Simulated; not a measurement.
# Y2C2Se2, r2SCAN with spin-orbit coupling: a self-consistent calculation at fixed positions

Program: an electronic-structure code (development build), plane waves with its own PAW datasets. The cell is a known structure type with other elements put in, then strained and with its atoms displaced. It was generated, and needn't be a real material.

## Input

Lengths are in Å, energies in eV and positions fractional. Keys for the starting density, mixing and convergence are left out.

```yaml
crystal:
  lattice:
    - [0.025483, 3.472726, -0.008086]
    - [3.176646, -1.712719, 0.012266]
    - [0.457454, 0.025317, -9.232766]
  atoms:
    - { symbol: "Y", position: [0.14684, 0.303689, 0.865629] }
    - { symbol: "Y", position: [0.853793, 0.699967, 0.13831] }
    - { symbol: C, position: [0.422262, 0.847162, 0.966327] }
    - { symbol: C, position: [0.566937, 0.149889, 0.032621] }
    - { symbol: Se, position: [0.178896, 0.343971, 0.333378] }
    - { symbol: Se, position: [0.830533, 0.652729, 0.667976] }
kpoints:
  mp_grid: { grid: [6, 6, 2], shift: [0.5, 0.5, 0.0] }
magnetization:
  noncollinear: true
  spin_orbit: true
scf:
  occupations: { method: fermi_dirac }
hamiltonian:
  pseudopotentials: { kind: paw_fr }
  xc: r2scan
basis:
  ecutwfc: 500
```

## Result

- Free energy: -19163.6559 eV per cell, -3193.9426 eV per atom (its zero depends on the PAW datasets)
- Energy extrapolated to zero smearing: -19163.6039 eV per cell
- Valence electrons: 62
- k-points at the start of the run: 36
- Spin: spinor wavefunctions, with every site's spin moment under 0.01 μB

Electrons near each atom are the smooth valence density's integral over a sphere (radii in Å: Y 1.40, C 1.06, Se 1.40). The spheres may overlap, only waves up to 11 Å⁻¹ are summed, and the values aren't ionic charges.

| Atom | Electrons |
|---|---|
| Y 1 | 9.54 |
| Y 2 | 9.49 |
| C 3 | 4.94 |
| C 4 | 4.92 |
| Se 5 | 15.02 |
| Se 6 | 15.00 |

Long-wave Fourier components of the smooth valence density, as its integral over the cell times exp(-iG·r), in electrons:

| h k l | d, Å | Re | Im |
|---|---|---|---|
| 0 0 1 | 9.234 | 5.25 | -0.07 |
| 0 0 2 | 4.617 | -9.88 | 0.22 |
| 0 1 0 | 3.186 | -13.6 | -0.07 |
| 0 0 3 | 3.078 | 17.0 | 0.11 |
| 1 0 0 | 3.068 | 12.3 | -0.48 |
| 0 1 1 | 3.056 | -2.41 | -0.17 |
| 1 -1 0 | 3.031 | 12.1 | -0.46 |
| 0 1 -1 | 2.969 | 15.3 | 0.32 |
| 1 0 1 | 2.935 | -14.9 | 0.44 |
| 1 -1 -1 | 2.895 | -14.7 | 0.91 |
| 1 0 -1 | 2.888 | 4.93 | -0.47 |
| 1 -1 1 | 2.864 | 4.11 | -0.62 |
| 0 1 2 | 2.681 | 29.8 | -0.27 |
| 1 0 2 | 2.587 | 13.9 | -0.66 |

This state isn't known to be the ground state.
